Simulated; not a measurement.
# Ag2Te4Ga2, a composed functional: a self-consistent calculation at fixed positions

Program: an electronic-structure code (development build), plane waves with its own PAW datasets. The cell is a known structure type with other elements put in, at an estimated volume, with no exact symmetry. It was generated, and needn't be a real material.

## Input

Lengths are in Å, energies in eV and positions fractional. Keys for the starting density, mixing and convergence are left out.

```yaml
crystal:
  lattice:
    - [-0.01652426, 5.92533272, -0.00554899]
    - [5.95165181, -0.01652426, -0.01528148]
    - [2.98274581, 2.95991759, -5.8912878]
  atoms:
    - { symbol: Ag, position: [0.999045, 0.969708, 0.997929] }
    - { symbol: Ag, position: [0.739787, 0.239121, 0.497424] }
    - { symbol: Te, position: [0.435407, 0.439702, 0.70253] }
    - { symbol: Te, position: [0.637448, 0.154775, 0.221799] }
    - { symbol: Te, position: [0.886186, 0.922392, 0.718026] }
    - { symbol: Te, position: [0.138564, 0.662579, 0.232374] }
    - { symbol: Ga, position: [0.45426, 0.461266, 0.036229] }
    - { symbol: Ga, position: [0.274694, 0.804861, 0.479629] }
kpoints:
  mp_grid: { grid: [4, 4, 3], shift: [0.0, 0.0, 0.0] }
magnetization:
  spin_polarized: false
scf:
  occupations: { method: fermi_dirac, width: 0.093 }
  lower_state_search: "off"
hamiltonian:
  pseudopotentials: { kind: paw }
  xc: { exchange: rpw86, correlation: lyp }
basis:
  ecutwfc: 420
```

## Result

- Free energy: -51001.4859 eV per cell, -6375.1857 eV per atom (its zero depends on the PAW datasets)
- Energy extrapolated to zero smearing: -51001.4839 eV per cell
- Valence electrons: 128
- k-points at the start of the run: 26
- Spin: not polarised

Electrons near each atom are the smooth valence density's integral over a sphere (radii in Å: Ag 1.40, Te 1.40, Ga 1.40). The spheres may overlap, only waves up to 11 Å⁻¹ are summed, and the values aren't ionic charges.

| Atom | Electrons |
|---|---|
| Ag 1 | 18.43 |
| Ag 2 | 18.55 |
| Te 3 | 14.37 |
| Te 4 | 14.46 |
| Te 5 | 14.46 |
| Te 6 | 14.44 |
| Ga 7 | 12.35 |
| Ga 8 | 12.31 |

Long-wave Fourier components of the smooth valence density, as the integral over the cell of the density times exp(-iG·r), in electrons:

| h k l | d, Å | Re | Im |
|---|---|---|---|
| 0 0 1 | 5.881 | -3.03 | -4.58 |
| 0 1 1 | 5.321 | 1.95 | 7.35 |
| 0 1 0 | 5.299 | 10.1 | -3.71 |
| 1 0 1 | 5.296 | 4.18 | -6.87 |
| 1 0 0 | 5.288 | 0.67 | 5.55 |
| 1 -1 0 | 4.211 | -0.14 | -4.33 |
| 1 1 1 | 4.187 | 1.33 | 11.8 |
| 1 -1 -1 | 3.427 | 43.5 | -41.4 |
| 1 -1 1 | 3.420 | 32.7 | 38.7 |
| 1 1 2 | 3.419 | 44.4 | -37.9 |
| 1 1 0 | 3.403 | 61.0 | 41.7 |
| 0 1 2 | 3.282 | 4.21 | 0.08 |
| 1 0 2 | 3.272 | 5.56 | 6.55 |
| 1 0 -1 | 3.267 | 12.0 | -7.33 |

This state isn't known to be the ground state.
